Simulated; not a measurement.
# F6CdTl2Mo, a composed functional: a self-consistent calculation at fixed positions

Program: an electronic-structure code (development build), plane waves with its own PAW datasets. The cell is a known structure type with other elements put in, then strained and with its atoms displaced. It was generated, and needn't be a real material.

## Input

Lengths are in Å, energies in eV and positions fractional. Keys for the starting density, mixing and convergence are left out.

```yaml
crystal:
  lattice:
    - [0.005021, 4.309586, 4.332167]
    - [4.382866, -0.02217, 4.359358]
    - [4.379642, 4.333554, -0.018946]
  atoms:
    - { symbol: F, position: [0.778293, 0.25712, 0.230504] }
    - { symbol: F, position: [0.209647, 0.785231, 0.244956] }
    - { symbol: F, position: [0.22909, 0.766642, 0.82457] }
    - { symbol: F, position: [0.718804, 0.259111, 0.764643] }
    - { symbol: F, position: [0.233843, 0.214377, 0.729317] }
    - { symbol: F, position: [0.724302, 0.779535, 0.24053] }
    - { symbol: Cd, position: [0.476941, 0.527204, 0.491138] }
    - { symbol: Tl, position: [0.242294, 0.272433, 0.254539] }
    - { symbol: Tl, position: [0.732633, 0.753032, 0.764266] }
    - { symbol: Mo, position: [0.028066, 0.031148, 0.95984] }
kpoints:
  mp_grid: { grid: [4, 4, 4], shift: [0.0, 0.0, 0.0] }
magnetization:
  spin_polarized: false
scf:
  occupations: { method: fermi_dirac }
  lower_state_search: "off"
hamiltonian:
  pseudopotentials: { kind: paw }
  xc:
    exchange: { pbe: { weight: 1.0, kappa: 0.454, mu: 0.2559 } }
    correlation: { pbe: { weight: 1.0, beta: 0.0524 } }
basis:
  ecutwfc: 420
```

## Result

- Free energy: -41076.0628 eV per cell, -4107.6063 eV per atom (its zero depends on the PAW datasets)
- Energy extrapolated to zero smearing: -41075.8860 eV per cell
- Valence electrons: 102
- k-points at the start of the run: 36
- Spin: not polarised

Electrons near each atom are the smooth valence density's integral over a sphere (radii in Å: F 0.96, Cd 1.40, Tl 1.40, Mo 1.40). The spheres may overlap, only waves up to 11 Å⁻¹ are summed, and the values aren't ionic charges.

| Atom | Electrons |
|---|---|
| F 1 | 6.66 |
| F 2 | 6.70 |
| F 3 | 6.80 |
| F 4 | 6.66 |
| F 5 | 6.87 |
| F 6 | 6.66 |
| Cd 7 | 18.69 |
| Tl 8 | 11.12 |
| Tl 9 | 11.12 |
| Mo 10 | 13.61 |

Long-wave Fourier components of the smooth valence density, as its integral over the cell times exp(-iG·r), in electrons:

| h k l | d, Å | Re | Im |
|---|---|---|---|
| 0 1 0 | 5.050 | -3.25 | 0.78 |
| 0 0 1 | 5.045 | -1.79 | 0.87 |
| 1 1 1 | 5.015 | -0.24 | -1.72 |
| 1 0 0 | 5.007 | -4.77 | -4.24 |
| 0 1 1 | 4.379 | 20.7 | 3.38 |
| 1 1 0 | 4.355 | 19.8 | -6.03 |
| 1 0 1 | 4.332 | 19.4 | 1.61 |
| 1 2 1 | 3.091 | 26.0 | -6.22 |
| 0 1 -1 | 3.088 | 23.5 | -3.73 |
| 1 0 -1 | 3.085 | 24.7 | 0.81 |
| 1 1 2 | 3.080 | 25.5 | 8.03 |
| 1 -1 0 | 3.079 | 24.3 | 3.40 |
| 2 1 1 | 3.055 | 24.6 | -9.86 |
| 0 2 1 | 2.640 | -2.13 | 3.75 |

This state isn't known to be the ground state.
